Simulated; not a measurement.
# Mo2Ta2N2, HSE06: a self-consistent calculation at fixed positions

Program: an electronic-structure code (development build), plane waves with its own PAW datasets. The cell matches entry 1525430 of the Crystallography Open Database, at 0.984 times its volume per atom.

## Input

Lengths are in Å, energies in eV and positions fractional. Keys for the starting density, mixing and convergence are left out.

```yaml
crystal:
  lattice:
    - [3.06408765, 0.0, 0.0]
    - [0.0, 3.06408765, 0.0]
    - [0.0, 0.0, 7.75718393]
  atoms:
    - { symbol: Mo, position: [0.0, 0.5, 0.9] }
    - { symbol: Mo, position: [0.5, 0.0, 0.1] }
    - { symbol: Ta, position: [0.0, 0.5, 0.335] }
    - { symbol: Ta, position: [0.5, 0.0, 0.665] }
    - { symbol: "N", position: [0.0, 0.5, 0.617] }
    - { symbol: "N", position: [0.5, 0.0, 0.383] }
kpoints:
  mp_grid: { grid: [2, 2, 1], shift: [0, 0, 0] }
magnetization:
  spin_polarized: true
scf:
  occupations: { method: gaussian, width: 0.0558 }
hamiltonian:
  pseudopotentials: { kind: paw }
  xc: hse06
basis:
  ecutwfc: 420
```

## Result

The hybrid ran on the mesh above. Its free energy and density were then corrected to a 6×6×3 mesh, by adding the change that a PBE run showed between the two meshes.

- Free energy: -30554.3349 eV per cell, -5092.3892 eV per atom (its zero depends on the PAW datasets)
- Valence electrons: 64
- k-points at the start of the run: 3
- Spin: collinear, with every site's spin moment under 0.01 μB

Electrons near each atom are the smooth valence density's integral over a sphere (radii in Å: Mo 1.40, Ta 1.40, N 1.02). The spheres may overlap, only waves up to 11 Å⁻¹ are summed, and the values aren't ionic charges.

| Atom | Electrons |
|---|---|
| Mo 1 | 13.02 |
| Mo 2 | 13.02 |
| Ta 3 | 11.53 |
| Ta 4 | 11.53 |
| N 5 | 5.15 |
| N 6 | 5.15 |

Long-wave Fourier components of the smooth valence density, as its integral over the cell times exp(-iG·r), in electrons:

| h k l | d, Å | Re | Im |
|---|---|---|---|
| 0 0 1 | 7.757 | 1.90 | 0.00 |
| 0 0 2 | 3.879 | -1.31 | 0.00 |
| 0 1 1 | 2.850 | 0.00 | -2.31 |
| 0 1 -1 | 2.850 | 0.00 | 2.31 |
| 1 0 1 | 2.850 | 0.00 | 2.31 |
| 1 0 -1 | 2.850 | 0.00 | -2.31 |
| 0 0 3 | 2.586 | 9.97 | 0.00 |
| 0 1 2 | 2.404 | 0.00 | -14.0 |
| 0 1 -2 | 2.404 | 0.00 | 14.0 |
| 1 0 2 | 2.404 | 0.00 | 14.0 |
| 1 0 -2 | 2.404 | 0.00 | -14.0 |
| 1 1 0 | 2.167 | -22.6 | 0.00 |
| 1 -1 0 | 2.167 | -22.6 | 0.00 |
| 1 1 1 | 2.087 | -0.30 | 0.00 |

This state isn't known to be the ground state.
